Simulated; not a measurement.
# N2H12B2, PBE: a self-consistent calculation at fixed positions

Program: an electronic-structure code (development build), plane waves with its own PAW datasets. The cell is strained, with displaced atoms. It was generated, and needn't be a real material.

## Input

Lengths are in Å, energies in eV and positions fractional. Keys for the starting density, mixing and convergence are left out.

```yaml
crystal:
  lattice:
    - [5.518649, 0.05006, -0.006677]
    - [0.045346, 4.778679, 0.054239]
    - [-0.006171, 0.055338, 4.969942]
  atoms:
    - { symbol: "N", position: [0.993149, 0.235467, 0.319396] }
    - { symbol: "N", position: [0.503381, 0.765527, 0.806543] }
    - { symbol: H, position: [0.998117, 0.449538, 0.341316] }
    - { symbol: H, position: [0.499761, 0.548129, 0.847564] }
    - { symbol: H, position: [0.140039, 0.151807, 0.384531] }
    - { symbol: H, position: [0.355571, 0.854938, 0.894418] }
    - { symbol: H, position: [0.859158, 0.138627, 0.406087] }
    - { symbol: H, position: [0.643854, 0.851054, 0.885595] }
    - { symbol: B, position: [0.003002, 0.179201, 0.008972] }
    - { symbol: B, position: [0.496741, 0.829025, 0.497962] }
    - { symbol: H, position: [0.003715, 0.954038, 0.950836] }
    - { symbol: H, position: [0.492826, 0.040543, 0.455947] }
    - { symbol: H, position: [0.182322, 0.258085, 0.889458] }
    - { symbol: H, position: [0.312559, 0.745248, 0.409055] }
    - { symbol: H, position: [0.81946, 0.266072, 0.884054] }
    - { symbol: H, position: [0.688384, 0.727315, 0.402635] }
kpoints:
  mp_grid: { grid: [3, 4, 4], shift: [0.5, 0.5, 0.0] }
magnetization:
  spin_polarized: false
scf:
  occupations: { method: fermi_dirac }
  lower_state_search: "off"
hamiltonian:
  pseudopotentials: { kind: paw }
  xc: pbe
basis:
  ecutwfc: 420
```

## Result

- Free energy: -1273.3757 eV per cell, -79.5860 eV per atom (its zero depends on the PAW datasets)
- Energy extrapolated to zero smearing: -1273.3757 eV per cell
- Valence electrons: 28
- k-points at the start of the run: 24
- Spin: not polarised

Electrons near each atom are the smooth valence density's integral over a sphere (radii in Å: N 1.02, H 0.66, B 1.15). The spheres may overlap, only waves up to 11 Å⁻¹ are summed, and the values aren't ionic charges.

| Atom | Electrons |
|---|---|
| N 1 | 5.70 |
| N 2 | 5.64 |
| H 3 | 0.92 |
| H 4 | 0.88 |
| H 5 | 1.09 |
| H 6 | 0.95 |
| H 7 | 1.03 |
| H 8 | 1.05 |
| B 9 | 3.81 |
| B 10 | 3.99 |
| H 11 | 0.86 |
| H 12 | 0.95 |
| H 13 | 0.78 |
| H 14 | 0.81 |
| H 15 | 0.77 |
| H 16 | 0.76 |

Long-wave Fourier components of the smooth valence density, as its integral over the cell times exp(-iG·r), in electrons:

| h k l | d, Å | Re | Im |
|---|---|---|---|
| 1 0 0 | 5.518 | 0.07 | 0.15 |
| 0 0 1 | 4.969 | -0.46 | 0.21 |
| 0 1 0 | 4.777 | 4.66 | -0.01 |
| 1 0 -1 | 3.698 | 1.37 | 7.82 |
| 1 0 1 | 3.687 | 1.39 | -7.97 |
| 1 1 0 | 3.645 | -0.04 | -13.7 |
| 1 -1 0 | 3.579 | -0.16 | 13.2 |
| 0 1 1 | 3.483 | -6.83 | -0.50 |
| 0 1 -1 | 3.406 | 6.45 | -0.47 |
| 1 1 1 | 2.961 | 2.14 | 0.15 |
| 1 -1 -1 | 2.930 | 2.52 | -0.41 |
| 1 1 -1 | 2.918 | 1.99 | 0.40 |
| 1 -1 1 | 2.879 | 2.22 | -0.14 |
| 2 0 0 | 2.759 | 9.03 | 0.19 |

This state isn't known to be the ground state.
